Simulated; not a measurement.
# Sr4Zr4As6, a composed functional: a self-consistent calculation at fixed positions

Program: an electronic-structure code (development build), plane waves with its own PAW datasets. The cell is a known structure type with other elements put in, at an estimated volume. It was generated, and needn't be a real material.

## Input

Lengths are in Å, energies in eV and positions fractional. Keys for the starting density, mixing and convergence are left out.

```yaml
crystal:
  lattice:
    - [0.0, 4.332909, 0.0]
    - [8.215035, -2.166455, 0.0]
    - [-1.04726, 2.166455, -9.768098]
  atoms:
    - { symbol: Sr, position: [0.26694, 0.86979, 0.33591] }
    - { symbol: Sr, position: [0.73306, 0.13021, 0.66409] }
    - { symbol: Sr, position: [0.39248, 0.73675, 0.95179] }
    - { symbol: Sr, position: [0.60752, 0.26325, 0.04821] }
    - { symbol: Zr, position: [0.03802, 0.76172, 0.68568] }
    - { symbol: Zr, position: [0.96198, 0.23828, 0.31432] }
    - { symbol: Zr, position: [0.4113, 0.4737, 0.6511] }
    - { symbol: Zr, position: [0.5887, 0.5263, 0.3489] }
    - { symbol: As, position: [0.07517, 0.02567, 0.87533] }
    - { symbol: As, position: [0.92483, 0.97433, 0.12467] }
    - { symbol: As, position: [0.15194, 0.50662, 0.20274] }
    - { symbol: As, position: [0.84806, 0.49338, 0.79726] }
    - { symbol: As, position: [0.3892, 0.23654, 0.45814] }
    - { symbol: As, position: [0.6108, 0.76346, 0.54186] }
kpoints:
  mp_grid: { grid: [5, 3, 2], shift: [0.0, 0.0, 0.5] }
magnetization:
  spin_polarized: false
scf:
  occupations: { method: fermi_dirac, width: 0.0424 }
  lower_state_search: "off"
hamiltonian:
  pseudopotentials: { kind: paw }
  xc: { exchange: r2scan, correlation: pbesol }
basis:
  ecutwfc: 500
```

## Result

- Free energy: -60291.3492 eV per cell, -4306.5249 eV per atom (its zero depends on the PAW datasets)
- Energy extrapolated to zero smearing: -60291.3245 eV per cell
- Valence electrons: 178
- k-points at the start of the run: 15
- Spin: not polarised

Electrons near each atom are the smooth valence density's integral over a sphere (radii in Å: Sr 1.40, Zr 1.40, As 1.40). The spheres may overlap, only waves up to 11 Å⁻¹ are summed, and the values aren't ionic charges.

| Atom | Electrons |
|---|---|
| Sr 1 | 8.10 |
| Sr 2 | 8.10 |
| Sr 3 | 8.05 |
| Sr 4 | 8.05 |
| Zr 5 | 10.20 |
| Zr 6 | 10.20 |
| Zr 7 | 10.25 |
| Zr 8 | 10.25 |
| As 9 | 14.23 |
| As 10 | 14.23 |
| As 11 | 14.49 |
| As 12 | 14.49 |
| As 13 | 14.57 |
| As 14 | 14.57 |

Long-wave Fourier components of the smooth valence density, as its integral over the cell times exp(-iG·r), in electrons:

| h k l | d, Å | Re | Im |
|---|---|---|---|
| 0 0 1 | 9.768 | -12.6 | 0.00 |
| 0 1 0 | 8.168 | -7.06 | 0.00 |
| 0 1 -1 | 6.623 | 26.4 | 0.00 |
| 0 1 1 | 5.961 | -0.30 | 0.00 |
| 0 0 2 | 4.884 | -12.2 | 0.00 |
| 0 1 -2 | 4.404 | 11.1 | 0.00 |
| 1 0 0 | 4.118 | 7.69 | 0.00 |
| 1 -1 1 | 4.118 | 7.69 | 0.00 |
| 0 2 0 | 4.084 | 9.47 | 0.00 |
| 1 0 1 | 4.072 | 17.1 | 0.00 |
| 1 -1 0 | 4.072 | 17.1 | 0.00 |
| 0 1 2 | 4.008 | 31.3 | 0.00 |
| 0 2 -1 | 3.920 | 24.3 | 0.00 |
| 0 2 1 | 3.633 | 37.8 | 0.00 |

This state isn't known to be the ground state.
